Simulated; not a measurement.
# F6KVCs2, PBE: a self-consistent calculation at fixed positions

Program: an electronic-structure code (development build), plane waves with its own PAW datasets. The cell is strained, with displaced atoms. It was generated, and needn't be a real material.

## Input

Lengths are in Å, energies in eV and positions fractional. Keys for the starting density, mixing and convergence are left out.

```yaml
crystal:
  lattice:
    - [-0.109217, 4.642126, 4.554775]
    - [4.649546, 0.015764, 4.429794]
    - [4.718479, 4.586078, -0.053169]
  atoms:
    - { symbol: F, position: [0.796781, 0.211426, 0.216889] }
    - { symbol: F, position: [0.194566, 0.796174, 0.204677] }
    - { symbol: F, position: [0.222166, 0.780171, 0.794267] }
    - { symbol: F, position: [0.797523, 0.191645, 0.81093] }
    - { symbol: F, position: [0.211131, 0.228617, 0.769807] }
    - { symbol: F, position: [0.786259, 0.805729, 0.206028] }
    - { symbol: K, position: [0.494867, 0.509761, 0.476335] }
    - { symbol: V, position: [0.013104, 0.968526, 0.020251] }
    - { symbol: Cs, position: [0.231745, 0.282622, 0.243468] }
    - { symbol: Cs, position: [0.743551, 0.744406, 0.751158] }
kpoints:
  mp_grid: { grid: [4, 4, 4], shift: [0.5, 0.5, 0.0] }
magnetization:
  spin_polarized: false
scf:
  occupations: { method: fermi_dirac }
  lower_state_search: "off"
hamiltonian:
  pseudopotentials: { kind: paw }
  xc: pbe
basis:
  ecutwfc: 420
```

## Result

- Free energy: -20652.3180 eV per cell, -2065.2318 eV per atom (its zero depends on the PAW datasets)
- Energy extrapolated to zero smearing: -20652.1379 eV per cell
- Valence electrons: 82
- k-points at the start of the run: 32
- Spin: not polarised

Electrons near each atom are the smooth valence density's integral over a sphere (radii in Å: F 0.96, K 1.40, V 1.40, Cs 1.40). The spheres may overlap, only waves up to 11 Å⁻¹ are summed, and the values aren't ionic charges.

| Atom | Electrons |
|---|---|
| F 1 | 6.69 |
| F 2 | 6.82 |
| F 3 | 6.70 |
| F 4 | 6.71 |
| F 5 | 6.69 |
| F 6 | 6.76 |
| K 7 | 7.85 |
| V 8 | 13.71 |
| Cs 9 | 6.69 |
| Cs 10 | 6.69 |

Long-wave Fourier components of the smooth valence density, as its integral over the cell times exp(-iG·r), in electrons:

| h k l | d, Å | Re | Im |
|---|---|---|---|
| 1 0 0 | 5.445 | 14.5 | -1.09 |
| 0 0 1 | 5.356 | 14.1 | -2.40 |
| 1 1 1 | 5.278 | 15.2 | -1.19 |
| 0 1 0 | 5.250 | 12.2 | 2.36 |
| 0 1 1 | 4.736 | 20.3 | 1.63 |
| 1 0 1 | 4.606 | 21.5 | -1.80 |
| 1 1 0 | 4.516 | 20.4 | 2.57 |
| 1 0 -1 | 3.333 | 12.2 | 2.02 |
| 1 -1 0 | 3.315 | 12.8 | 1.65 |
| 1 1 2 | 3.288 | 13.1 | 2.45 |
| 2 1 1 | 3.250 | 13.2 | -1.05 |
| 1 2 1 | 3.207 | 11.6 | 3.73 |
| 0 1 -1 | 3.200 | 12.3 | 2.73 |
| 1 -1 -1 | 2.878 | 0.86 | -0.52 |

This state isn't known to be the ground state.
